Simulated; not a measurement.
# H6K2O6, PBE: a self-consistent calculation at fixed positions

Program: an electronic-structure code (development build), plane waves with its own PAW datasets. The cell is a known structure type with other elements put in, then strained and with its atoms displaced. It was generated, and needn't be a real material.

## Input

Lengths are in Å, energies in eV and positions fractional. Keys for the starting density, mixing and convergence are left out.

```yaml
crystal:
  lattice:
    - [6.465356, 0.016295, 0.020021]
    - [-3.218567, 5.589493, -0.020101]
    - [0.011311, -0.006582, 3.677162]
  atoms:
    - { symbol: H, position: [0.226813, 0.135911, 0.242354] }
    - { symbol: H, position: [0.100863, 0.244221, 0.740243] }
    - { symbol: H, position: [0.854837, 0.063928, 0.252787] }
    - { symbol: H, position: [0.774702, 0.854805, 0.739127] }
    - { symbol: H, position: [0.905835, 0.777556, 0.230399] }
    - { symbol: H, position: [0.153076, 0.908052, 0.762175] }
    - { symbol: K, position: [0.334324, 0.669653, 0.251194] }
    - { symbol: K, position: [0.664026, 0.338832, 0.769201] }
    - { symbol: O, position: [0.403607, 0.325197, 0.258444] }
    - { symbol: O, position: [0.08537, 0.405451, 0.746671] }
    - { symbol: O, position: [0.703672, 0.090663, 0.256692] }
    - { symbol: O, position: [0.614231, 0.688617, 0.750495] }
    - { symbol: O, position: [0.930401, 0.620618, 0.253331] }
    - { symbol: O, position: [0.321442, 0.924173, 0.758913] }
kpoints:
  mp_grid: { grid: [3, 3, 5], shift: [0.5, 0.0, 0.0] }
magnetization:
  spin_polarized: false
scf:
  occupations: { method: cold, width: 0.1464 }
  lower_state_search: "off"
hamiltonian:
  pseudopotentials: { kind: paw }
  xc: pbe
basis:
  ecutwfc: 420
```

## Result

- Free energy: -6564.0363 eV per cell, -468.8597 eV per atom (its zero depends on the PAW datasets)
- Energy extrapolated to zero smearing: -6564.0377 eV per cell
- Valence electrons: 60
- k-points at the start of the run: 23
- Spin: not polarised

Electrons near each atom are the smooth valence density's integral over a sphere (radii in Å: H 0.66, K 1.40, O 0.95). The spheres may overlap, only waves up to 11 Å⁻¹ are summed, and the values aren't ionic charges.

| Atom | Electrons |
|---|---|
| H 1 | 0.67 |
| H 2 | 0.80 |
| H 3 | 0.84 |
| H 4 | 0.86 |
| H 5 | 0.79 |
| H 6 | 0.90 |
| K 7 | 8.07 |
| K 8 | 8.07 |
| O 9 | 5.45 |
| O 10 | 5.50 |
| O 11 | 5.51 |
| O 12 | 5.54 |
| O 13 | 5.50 |
| O 14 | 5.56 |

Long-wave Fourier components of the smooth valence density, as its integral over the cell times exp(-iG·r), in electrons:

| h k l | d, Å | Re | Im |
|---|---|---|---|
| 1 0 0 | 5.611 | -8.23 | 0.24 |
| 0 1 0 | 5.598 | -8.76 | 0.81 |
| 1 -1 0 | 5.586 | -7.94 | -0.23 |
| 0 0 1 | 3.677 | 0.35 | -0.02 |
| 1 1 0 | 3.239 | 0.76 | 1.04 |
| 2 -1 0 | 3.233 | -0.50 | 1.49 |
| 1 -2 0 | 3.225 | -0.47 | 0.14 |
| 1 -1 1 | 3.082 | 1.67 | -1.11 |
| 1 0 1 | 3.080 | -1.85 | -0.38 |
| 0 1 -1 | 3.078 | -1.67 | 0.19 |
| 1 0 -1 | 3.071 | 1.25 | 0.93 |
| 0 1 1 | 3.068 | 1.71 | -0.33 |
| 1 -1 -1 | 3.061 | -2.51 | -0.67 |
| 2 0 0 | 2.805 | -5.06 | 0.26 |

This state isn't known to be the ground state.
